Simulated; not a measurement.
# LuFe2O4, r2SCAN: a self-consistent calculation at fixed positions

Program: an electronic-structure code (development build), plane waves with its own PAW datasets. The cell is strained, with displaced atoms. It was generated, and needn't be a real material.

## Input

Lengths are in Å, energies in eV and positions fractional. Keys for the starting density, mixing and convergence are left out.

```yaml
crystal:
  lattice:
    - [3.437695, -0.026573, -0.022842]
    - [-1.74186, 3.010131, 0.02789]
    - [-0.040602, -1.951316, 8.565284]
  atoms:
    - { symbol: Lu, position: [0.982305, 0.014195, 0.01332] }
    - { symbol: Fe, position: [0.123938, 0.355653, 0.676924] }
    - { symbol: Fe, position: [0.781557, 0.538933, 0.348345] }
    - { symbol: O, position: [0.10221, 0.210669, 0.389097] }
    - { symbol: O, position: [0.812373, 0.672694, 0.60267] }
    - { symbol: O, position: [0.3637, 0.645339, 0.873349] }
    - { symbol: O, position: [0.732888, 0.431391, 0.109411] }
kpoints:
  mp_grid: { grid: [6, 6, 2], shift: [0.0, 0.0, 0.5] }
magnetization:
  spin_polarized: false
scf:
  occupations: { method: fermi_dirac, width: 0.0102 }
  lower_state_search: "off"
hamiltonian:
  pseudopotentials: { kind: paw }
  xc: r2scan
basis:
  ecutwfc: 500
```

## Result

- Free energy: -25989.8940 eV per cell, -3712.8420 eV per atom (its zero depends on the PAW datasets)
- Energy extrapolated to zero smearing: -25989.8932 eV per cell
- Valence electrons: 81
- k-points at the start of the run: 36
- Spin: not polarised

Electrons near each atom are the smooth valence density's integral over a sphere (radii in Å: Lu 1.40, Fe 1.40, O 0.95). The spheres may overlap, only waves up to 11 Å⁻¹ are summed, and the values aren't ionic charges.

| Atom | Electrons |
|---|---|
| Lu 1 | 23.23 |
| Fe 2 | 15.85 |
| Fe 3 | 15.65 |
| O 4 | 5.60 |
| O 5 | 5.57 |
| O 6 | 5.81 |
| O 7 | 5.82 |

Long-wave Fourier components of the smooth valence density, as the integral over the cell of the density times exp(-iG·r), in electrons:

| h k l | d, Å | Re | Im |
|---|---|---|---|
| 0 0 1 | 8.575 | 7.37 | -0.51 |
| 0 0 2 | 4.288 | 10.9 | -1.15 |
| 1 -1 0 | 2.987 | 22.6 | 2.85 |
| 0 1 -1 | 2.973 | 21.0 | 2.06 |
| 1 0 0 | 2.941 | 28.9 | 7.51 |
| 0 1 0 | 2.925 | -8.65 | -6.32 |
| 1 -1 1 | 2.912 | -11.7 | 4.36 |
| 1 0 -1 | 2.890 | -11.6 | -1.96 |
| 0 0 3 | 2.858 | 36.1 | -9.94 |
| 1 -1 -1 | 2.737 | 28.8 | 5.91 |
| 0 1 -2 | 2.705 | 29.2 | 5.90 |
| 1 0 1 | 2.684 | 21.7 | -0.20 |
| 0 1 1 | 2.602 | 21.6 | 1.86 |
| 1 -1 2 | 2.574 | 20.4 | -2.97 |

This state isn't known to be the ground state. Spin polarisation was switched off, and a magnetic state may lie much lower.
